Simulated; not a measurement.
# Sc2O2Br2, r2SCANh: a self-consistent calculation at fixed positions

Program: an electronic-structure code (development build), plane waves with its own PAW datasets. The cell is a known structure type with other elements put in, at an estimated volume. It was generated, and needn't be a real material.

## Input

Lengths are in Å, energies in eV and positions fractional. Keys for the starting density, mixing and convergence are left out.

```yaml
crystal:
  lattice:
    - [3.87906, 0.0, 0.0]
    - [0.0, 3.87906, 0.0]
    - [0.0, 0.0, 7.121672]
  atoms:
    - { symbol: Sc, position: [0.25, 0.25, 0.15763] }
    - { symbol: Sc, position: [0.75, 0.75, 0.84237] }
    - { symbol: O, position: [0.75, 0.25, 0.0] }
    - { symbol: O, position: [0.25, 0.75, 0.0] }
    - { symbol: Br, position: [0.25, 0.25, 0.64087] }
    - { symbol: Br, position: [0.75, 0.75, 0.35913] }
kpoints:
  mp_grid: { grid: [3, 3, 2], shift: [0, 0, 0] }
magnetization:
  spin_polarized: false
scf:
  occupations: { method: fermi_dirac, width: 0.045 }
hamiltonian:
  pseudopotentials: { kind: paw }
  xc: r2scanh
basis:
  ecutwfc: 500
```

## Result

The hybrid ran on the mesh above. Its free energy and density were then corrected to a 5×5×3 mesh, by adding the change that an r2SCAN run showed between the two meshes.

- Free energy: -11014.2220 eV per cell, -1835.7037 eV per atom (its zero depends on the PAW datasets)
- Valence electrons: 48
- k-points at the start of the run: 6
- Spin: not polarised

Electrons near each atom are the smooth valence density's integral over a sphere (radii in Å: Sc 1.40, O 0.95, Br 1.40). The spheres may overlap, only waves up to 11 Å⁻¹ are summed, and the values aren't ionic charges.

| Atom | Electrons |
|---|---|
| Sc 1 | 9.30 |
| Sc 2 | 9.30 |
| O 3 | 5.70 |
| O 4 | 5.70 |
| Br 5 | 6.15 |
| Br 6 | 6.15 |

Long-wave Fourier components of the smooth valence density, as the integral over the cell of the density times exp(-iG·r), in electrons:

| h k l | d, Å | Re | Im |
|---|---|---|---|
| 0 0 1 | 7.122 | 14.5 | 0.00 |
| 0 0 2 | 3.561 | 3.10 | 0.00 |
| 0 1 1 | 3.406 | -5.75 | 0.00 |
| 0 1 -1 | 3.406 | 5.75 | 0.00 |
| 1 0 1 | 3.406 | -5.75 | 0.00 |
| 1 0 -1 | 3.406 | 5.75 | 0.00 |
| 1 1 0 | 2.743 | -7.58 | 0.00 |
| 1 -1 0 | 2.743 | 7.58 | 0.00 |
| 0 1 2 | 2.623 | -14.4 | 0.00 |
| 0 1 -2 | 2.623 | 14.4 | 0.00 |
| 1 0 2 | 2.623 | -14.4 | 0.00 |
| 1 0 -2 | 2.623 | 14.4 | 0.00 |
| 1 1 1 | 2.560 | 4.74 | 0.00 |
| 1 1 -1 | 2.560 | 4.74 | 0.00 |

This state isn't known to be the ground state.
